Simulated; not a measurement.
# V2N2, PBE +U: a self-consistent calculation at fixed positions

Program: an electronic-structure code (development build), plane waves with its own PAW datasets. The cell is a known structure type with other elements put in, at an estimated volume. It was generated, and needn't be a real material.

## Input

Lengths are in Å, energies in eV and positions fractional. Keys for the starting density, mixing and convergence are left out.

```yaml
crystal:
  lattice:
    - [2.25706581, 2.25706581, 0.0]
    - [-2.25706581, 2.25706581, 0.0]
    - [0.0, 0.0, 4.51413162]
  atoms:
    - { symbol: V, position: [0.0, 0.0, 0.0], spin: 2.0 }
    - { symbol: V, position: [0.5, 0.5, 0.5], spin: 2.0 }
    - { symbol: "N", position: [0.5, 0.0, 0.25] }
    - { symbol: "N", position: [0.0, 0.5, 0.75] }
kpoints:
  mp_grid: { grid: [6, 6, 4], shift: [0.0, 0.0, 0.0] }
magnetization:
  spin_polarized: true
scf:
  occupations: { method: fermi_dirac, width: 0.0246 }
hamiltonian:
  pseudopotentials: { kind: paw }
  xc: pbe
  hubbard:
    projectors: all-electron-ortho-atomic
    sites: [{ species: V, l: d, u_eff: 2.17 }]
basis:
  ecutwfc: 420
```

## Result

- Free energy: -6592.0384 eV per cell, -1648.0096 eV per atom (its zero depends on the PAW datasets)
- Energy extrapolated to zero smearing: -6592.0384 eV per cell
- Valence electrons: 36
- k-points at the start of the run: 76 (the crystal's symmetry wasn't imposed)
- Spin: collinear
- Total spin moment of the cell: about 4.0 μB

Electrons near each atom are the smooth valence density's integral over a sphere (radii in Å: V 1.40, N 1.02). The spheres may overlap, only waves up to 11 Å⁻¹ are summed, and the values aren't ionic charges. The spin moments are the program's own, from other spheres that don't overlap.

| Atom | Electrons | Spin moment, μB |
|---|---|---|
| V 1 | 12.92 | 1.55 |
| V 2 | 12.92 | 1.55 |
| N 3 | 5.07 | -0.21 |
| N 4 | 5.07 | -0.21 |

Long-wave Fourier components of the smooth valence density, as its integral over the cell times exp(-iG·r), in electrons:

| h k l | d, Å | Re | Im |
|---|---|---|---|
| 0 1 1 | 2.606 | 14.9 | -6.20 |
| 0 1 -1 | 2.606 | 14.9 | 6.20 |
| 1 0 1 | 2.606 | 14.9 | 6.20 |
| 1 0 -1 | 2.606 | 14.9 | -6.20 |
| 0 0 2 | 2.257 | 8.14 | 0.00 |
| 1 1 0 | 2.257 | 8.14 | 0.00 |
| 1 -1 0 | 2.257 | 8.14 | 0.00 |
| 0 2 0 | 1.596 | 10.9 | 0.00 |
| 1 1 2 | 1.596 | 10.9 | 0.00 |
| 1 1 -2 | 1.596 | 10.9 | 0.00 |
| 1 -1 2 | 1.596 | 10.9 | 0.00 |
| 1 -1 -2 | 1.596 | 10.9 | 0.00 |
| 2 0 0 | 1.596 | 10.9 | 0.00 |
| 0 1 3 | 1.361 | 6.18 | 1.43 |

This state isn't known to be the ground state.
